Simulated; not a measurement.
# P2Y2Au2, a composed functional: a self-consistent calculation at fixed positions

Program: an electronic-structure code (development build), plane waves with its own PAW datasets. The cell is a known structure type with other elements put in, then strained and with its atoms displaced. It was generated, and needn't be a real material.

## Input

Lengths are in Å, energies in eV and positions fractional. Keys for the starting density, mixing and convergence are left out.

```yaml
crystal:
  lattice:
    - [4.139831, -0.016713, -0.007193]
    - [-2.084389, 3.623135, -0.00268]
    - [-0.013772, -0.013877, 7.881753]
  atoms:
    - { symbol: P, position: [0.326036, 0.664192, 0.248476] }
    - { symbol: P, position: [0.66496, 0.328008, 0.748946] }
    - { symbol: "Y", position: [0.997939, 0.003877, 0.00176] }
    - { symbol: "Y", position: [0.002615, 0.008703, 0.502821] }
    - { symbol: Au, position: [0.320149, 0.663267, 0.749973] }
    - { symbol: Au, position: [0.669961, 0.31619, 0.250795] }
kpoints:
  mp_grid: { grid: [5, 5, 3], shift: [0.0, 0.0, 0.5] }
magnetization:
  spin_polarized: false
scf:
  occupations: { method: fermi_dirac, width: 0.0394 }
  lower_state_search: "off"
hamiltonian:
  pseudopotentials: { kind: paw }
  xc: { exchange: r2scan, correlation: pbesol }
basis:
  ecutwfc: 500
```

## Result

- Free energy: -35617.2003 eV per cell, -5936.2001 eV per atom (its zero depends on the PAW datasets)
- Energy extrapolated to zero smearing: -35617.1875 eV per cell
- Valence electrons: 70
- k-points at the start of the run: 38
- Spin: not polarised

Electrons near each atom are the smooth valence density's integral over a sphere (radii in Å: P 1.39, Y 1.40, Au 1.40). The spheres may overlap, only waves up to 11 Å⁻¹ are summed, and the values aren't ionic charges.

| Atom | Electrons |
|---|---|
| P 1 | 4.93 |
| P 2 | 4.93 |
| Y 3 | 8.83 |
| Y 4 | 8.83 |
| Au 5 | 18.24 |
| Au 6 | 18.24 |

Long-wave Fourier components of the smooth valence density, as its integral over the cell times exp(-iG·r), in electrons:

| h k l | d, Å | Re | Im |
|---|---|---|---|
| 0 0 1 | 7.882 | -0.08 | 0.07 |
| 0 0 2 | 3.941 | -20.2 | -0.35 |
| 0 1 0 | 3.615 | -2.42 | -1.39 |
| 1 -1 0 | 3.605 | -5.79 | 1.00 |
| 1 0 0 | 3.580 | -2.20 | -0.48 |
| 0 1 -1 | 3.290 | 18.6 | 1.58 |
| 0 1 1 | 3.281 | -18.6 | -1.05 |
| 1 -1 -1 | 3.280 | 16.9 | -0.67 |
| 1 -1 1 | 3.277 | -16.8 | 0.82 |
| 1 0 -1 | 3.265 | -18.6 | -0.54 |
| 1 0 1 | 3.254 | 18.7 | 0.71 |
| 0 1 -2 | 2.668 | 19.8 | 0.58 |
| 1 -1 -2 | 2.662 | 22.3 | 0.23 |
| 0 1 2 | 2.659 | 19.9 | 0.02 |

This state isn't known to be the ground state.
